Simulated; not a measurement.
# N4Mo4, ωPBEh: a self-consistent calculation at fixed positions

Program: an electronic-structure code (development build), plane waves with its own PAW datasets. The cell is a known structure type with other elements put in, at an estimated volume. It was generated, and needn't be a real material.

## Input

Lengths are in Å, energies in eV and positions fractional. Keys for the starting density, mixing and convergence are left out.

```yaml
crystal:
  lattice:
    - [4.087792, 0.0, 0.0]
    - [0.0, 4.087792, 0.0]
    - [0.0, 0.0, 4.087792]
  atoms:
    - { symbol: "N", position: [0.5, 0.0, 0.0] }
    - { symbol: "N", position: [0.0, 0.0, 0.5] }
    - { symbol: "N", position: [0.0, 0.5, 0.0] }
    - { symbol: "N", position: [0.5, 0.5, 0.5] }
    - { symbol: Mo, position: [0.0, 0.0, 0.0] }
    - { symbol: Mo, position: [0.0, 0.5, 0.5] }
    - { symbol: Mo, position: [0.5, 0.5, 0.0] }
    - { symbol: Mo, position: [0.5, 0.0, 0.5] }
kpoints:
  mp_grid: { grid: [3, 3, 3], shift: [0, 0, 0] }
magnetization:
  spin_polarized: false
scf:
  occupations: { method: fermi_dirac, width: 0.0168 }
hamiltonian:
  pseudopotentials: { kind: paw }
  xc: wpbeh
basis:
  ecutwfc: 420
```

## Result

The hybrid ran on the mesh above. Its free energy and density were then corrected to a 5×5×5 mesh, by adding the change that a PBE run showed between the two meshes.

- Free energy: -21357.9929 eV per cell, -2669.7491 eV per atom (its zero depends on the PAW datasets)
- Valence electrons: 76
- k-points at the start of the run: 4
- Spin: not polarised

Electrons near each atom are the smooth valence density's integral over a sphere (radii in Å: N 1.02, Mo 1.40). The spheres may overlap, only waves up to 11 Å⁻¹ are summed, and the values aren't ionic charges.

| Atom | Electrons |
|---|---|
| N 1 | 5.46 |
| N 2 | 5.46 |
| N 3 | 5.46 |
| N 4 | 5.46 |
| Mo 5 | 13.83 |
| Mo 6 | 13.83 |
| Mo 7 | 13.83 |
| Mo 8 | 13.83 |

Long-wave Fourier components of the smooth valence density, as the integral over the cell of the density times exp(-iG·r), in electrons:

| h k l | d, Å | Re | Im |
|---|---|---|---|
| 1 1 1 | 2.360 | 12.1 | 0.00 |
| 1 1 -1 | 2.360 | 12.1 | 0.00 |
| 1 -1 1 | 2.360 | 12.1 | 0.00 |
| 1 -1 -1 | 2.360 | 12.1 | 0.00 |
| 0 0 2 | 2.044 | 26.8 | 0.00 |
| 0 2 0 | 2.044 | 26.8 | 0.00 |
| 2 0 0 | 2.044 | 26.8 | 0.00 |
| 0 2 2 | 1.445 | 11.6 | 0.00 |
| 0 2 -2 | 1.445 | 11.6 | 0.00 |
| 2 0 2 | 1.445 | 11.6 | 0.00 |
| 2 0 -2 | 1.445 | 11.6 | 0.00 |
| 2 2 0 | 1.445 | 11.6 | 0.00 |
| 2 -2 0 | 1.445 | 11.6 | 0.00 |

This state isn't known to be the ground state.
